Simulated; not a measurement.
# ZnSbLi2, LDA: a self-consistent calculation at fixed positions

Program: an electronic-structure code (development build), plane waves with its own PAW datasets. The cell is a known structure type with other elements put in, at an estimated volume, with no exact symmetry. It was generated, and needn't be a real material.

## Input

Lengths are in Å, energies in eV and positions fractional. Keys for the starting density, mixing and convergence are left out.

```yaml
crystal:
  lattice:
    - [-0.05830428, 3.25274075, 3.25880865]
    - [3.10178558, -0.07658797, 3.27709234]
    - [3.09392729, 3.26316615, -0.06872968]
  atoms:
    - { symbol: Zn, position: [0.839045, 0.734612, 0.720263] }
    - { symbol: Sb, position: [0.502291, 0.469719, 0.587041] }
    - { symbol: Li, position: [0.037322, 0.023816, 0.978055] }
    - { symbol: Li, position: [0.287523, 0.24369, 0.271775] }
kpoints:
  mp_grid: { grid: [5, 5, 5], shift: [0.5, 0.5, 0.0] }
magnetization:
  spin_polarized: false
scf:
  occupations: { method: fermi_dirac }
  lower_state_search: "off"
hamiltonian:
  pseudopotentials: { kind: paw }
  xc: lda
basis:
  ecutwfc: 420
```

## Result

- Free energy: -9986.1995 eV per cell, -2496.5499 eV per atom (its zero depends on the PAW datasets)
- Energy extrapolated to zero smearing: -9986.1665 eV per cell
- Valence electrons: 33
- k-points at the start of the run: 63
- Spin: not polarised

Electrons near each atom are the smooth valence density's integral over a sphere (radii in Å: Zn 1.40, Sb 1.40, Li 1.40). The spheres may overlap, only waves up to 11 Å⁻¹ are summed, and the values aren't ionic charges.

| Atom | Electrons |
|---|---|
| Zn 1 | 11.32 |
| Sb 2 | 13.28 |
| Li 3 | 2.70 |
| Li 4 | 2.81 |

Long-wave Fourier components of the smooth valence density, as its integral over the cell times exp(-iG·r), in electrons:

| h k l | d, Å | Re | Im |
|---|---|---|---|
| 0 1 0 | 3.777 | -9.13 | 4.99 |
| 0 0 1 | 3.765 | -8.95 | 13.0 |
| 1 0 0 | 3.753 | -3.94 | 5.59 |
| 1 1 1 | 3.662 | -9.53 | -3.76 |
| 1 1 0 | 3.301 | 1.41 | 5.34 |
| 1 0 1 | 3.295 | -0.03 | -1.33 |
| 0 1 1 | 3.126 | 0.35 | -5.47 |
| 0 1 -1 | 2.364 | 15.5 | 3.88 |
| 2 1 1 | 2.302 | 13.9 | -9.43 |
| 1 -1 0 | 2.292 | 15.4 | -6.27 |
| 1 0 -1 | 2.288 | 14.0 | -2.11 |
| 1 2 1 | 2.252 | 16.3 | -3.49 |
| 1 1 2 | 2.244 | 13.9 | -6.72 |
| 1 -1 1 | 2.001 | -0.50 | 8.35 |

This state isn't known to be the ground state.
